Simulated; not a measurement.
# NH2, a composed functional: a self-consistent calculation at fixed positions

Program: an electronic-structure code (development build), plane waves with its own PAW datasets. The system is an isolated atom, molecule or cluster in a periodic box.

## Input

Lengths are in Å, energies in eV and positions fractional. Keys for the starting density, mixing and convergence are left out.

```yaml
crystal:
  lattice:
    - [9.677313, 0.0, 0.0]
    - [0.0, 10.825073, 0.0]
    - [0.0, 0.0, 10.329947]
  atoms:
    - { symbol: "N", position: [0.475823172, 0.463930031, 0.461904226], spin: 1.0 }
    - { symbol: H, position: [0.524176828, 0.547376486, 0.438057316] }
    - { symbol: H, position: [0.488662997, 0.452623514, 0.561942684] }
kpoints:
  mp_grid: { grid: [1, 1, 1], shift: [0, 0, 0] }
magnetization:
  spin_polarized: true
scf:
  occupations: { method: fermi_dirac }
hamiltonian:
  pseudopotentials: { kind: paw }
  xc:
    exchange: hjs_pbesol
    correlation: pbesol
    exx: { coeff: 0.3, omega: 0.171 }
basis:
  ecutwfc: 420
```

## Result

- Free energy: -410.3285 eV per cell, -136.7762 eV per atom (its zero depends on the PAW datasets)
- Valence electrons: 7
- k-points at the start of the run: 1
- Spin: collinear
- Total spin moment of the cell: about 1.0 μB

Electrons near each atom are the smooth valence density's integral over a sphere (radii in Å: N 1.02, H 0.66). The spheres may overlap, only waves up to 11 Å⁻¹ are summed, and the values aren't ionic charges. The spin moments are the program's own, from other spheres that don't overlap.

| Atom | Electrons | Spin moment, μB |
|---|---|---|
| N 1 | 4.92 | 0.26 |
| H 2 | 0.92 | -0.01 |
| H 3 | 0.91 | -0.01 |

Long-wave Fourier components of the smooth valence density, as its integral over the cell times exp(-iG·r), in electrons:

| h k l | d, Å | Re | Im |
|---|---|---|---|
| 0 1 0 | 10.825 | -6.54 | -1.20 |
| 0 0 1 | 10.330 | -6.45 | -1.27 |
| 1 0 0 | 9.677 | -6.61 | -0.75 |
| 0 1 1 | 7.473 | 5.89 | 2.30 |
| 0 1 -1 | 7.473 | 6.19 | -0.07 |
| 1 1 0 | 7.215 | 5.94 | 1.83 |
| 1 -1 0 | 7.215 | 6.42 | -0.43 |
| 1 0 1 | 7.062 | 5.96 | 1.88 |
| 1 0 -1 | 7.062 | 6.25 | -0.49 |
| 1 1 1 | 5.915 | -5.22 | -2.75 |
| 1 1 -1 | 5.915 | -5.76 | -0.64 |
| 1 -1 1 | 5.915 | -5.93 | -0.76 |
| 1 -1 -1 | 5.915 | -5.94 | 1.57 |
| 0 2 0 | 5.412 | 5.33 | 2.08 |

This state isn't known to be the ground state.
